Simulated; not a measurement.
# Te4Gd4Na4, PBE +U: a self-consistent calculation at fixed positions

Program: an electronic-structure code (development build), plane waves with its own PAW datasets. The cell is a known structure type with other elements put in, at an estimated volume. It was generated, and needn't be a real material.

## Input

Lengths are in Å, energies in eV and positions fractional. Keys for the starting density, mixing and convergence are left out.

```yaml
crystal:
  lattice:
    - [4.75632533, 0.0, 8.83466281]
    - [-2.37816217, 4.1191004, 0.0]
    - [4.75632533, 0.0, -8.83466281]
  atoms:
    - { symbol: Te, position: [0.04165, 0.6667, 0.29165] }
    - { symbol: Te, position: [0.54165, 0.6667, 0.79165] }
    - { symbol: Te, position: [0.4583, 0.3333, 0.2083] }
    - { symbol: Te, position: [0.9583, 0.3333, 0.7083] }
    - { symbol: Gd, position: [0.29165, 0.6667, 0.04165] }
    - { symbol: Gd, position: [0.79165, 0.6667, 0.54165] }
    - { symbol: Gd, position: [0.2083, 0.3333, 0.4583] }
    - { symbol: Gd, position: [0.7083, 0.3333, 0.9583] }
    - { symbol: Na, position: [0.0, 0.0, 0.0] }
    - { symbol: Na, position: [0.5, 0.0, 0.5] }
    - { symbol: Na, position: [0.25, 0.0, 0.75] }
    - { symbol: Na, position: [0.75, 0.0, 0.25] }
kpoints:
  mp_grid: { grid: [3, 5, 3], shift: [0.5, 0.5, 0.5] }
magnetization:
  spin_polarized: true
scf:
  occupations: { method: gaussian, width: 0.0164 }
hamiltonian:
  pseudopotentials: { kind: paw }
  xc: pbe
  hubbard:
    projectors: all-electron-ortho-atomic
    sites: [{ species: Gd, l: f, u_eff: 3.35 }]
basis:
  ecutwfc: 420
```

## Result

- Free energy: -71196.0884 eV per cell, -5933.0074 eV per atom (its zero depends on the PAW datasets)
- Energy extrapolated to zero smearing: -71196.0865 eV per cell
- Valence electrons: 172
- k-points at the start of the run: 16
- Spin: collinear
- Total spin moment of the cell: about 0.0 μB

Electrons near each atom are the smooth valence density's integral over a sphere (radii in Å: Te 1.40, Gd 1.40, Na 1.40). The spheres may overlap, only waves up to 11 Å⁻¹ are summed, and the values aren't ionic charges. The spin moments are the program's own, from other spheres that don't overlap.

| Atom | Electrons | Spin moment, μB |
|---|---|---|
| Te 1 | 14.40 | -0.02 |
| Te 2 | 14.40 | -0.02 |
| Te 3 | 14.40 | 0.02 |
| Te 4 | 14.40 | 0.02 |
| Gd 5 | 15.98 | -7.29 |
| Gd 6 | 15.98 | -7.29 |
| Gd 7 | 15.98 | 7.29 |
| Gd 8 | 15.98 | 7.29 |
| Na 9 | 8.30 | 0.00 |
| Na 10 | 8.30 | 0.00 |
| Na 11 | 8.30 | 0.00 |
| Na 12 | 8.30 | 0.00 |

Long-wave Fourier components of the smooth valence density, as its integral over the cell times exp(-iG·r), in electrons:

| h k l | d, Å | Re | Im |
|---|---|---|---|
| 2 0 -2 | 4.417 | -72.7 | 0.00 |
| 0 1 0 | 4.119 | -20.0 | 0.00 |
| 1 0 1 | 4.119 | -20.1 | -0.02 |
| 1 -1 1 | 4.119 | -20.1 | -0.01 |
| 1 1 -1 | 3.733 | 3.78 | 0.00 |
| 1 -1 -1 | 3.733 | -3.78 | 0.00 |
| 0 0 2 | 3.733 | 3.80 | 0.00 |
| 2 0 0 | 3.733 | -3.80 | 0.00 |
| 0 1 -2 | 3.733 | -3.82 | 0.00 |
| 2 -1 0 | 3.733 | 3.82 | 0.00 |
| 2 1 -2 | 3.013 | 66.4 | 0.00 |
| 2 -1 -2 | 3.013 | 66.4 | 0.00 |
| 1 0 -3 | 3.013 | 66.5 | -0.01 |
| 3 0 -1 | 3.013 | 66.5 | 0.01 |

This state isn't known to be the ground state.
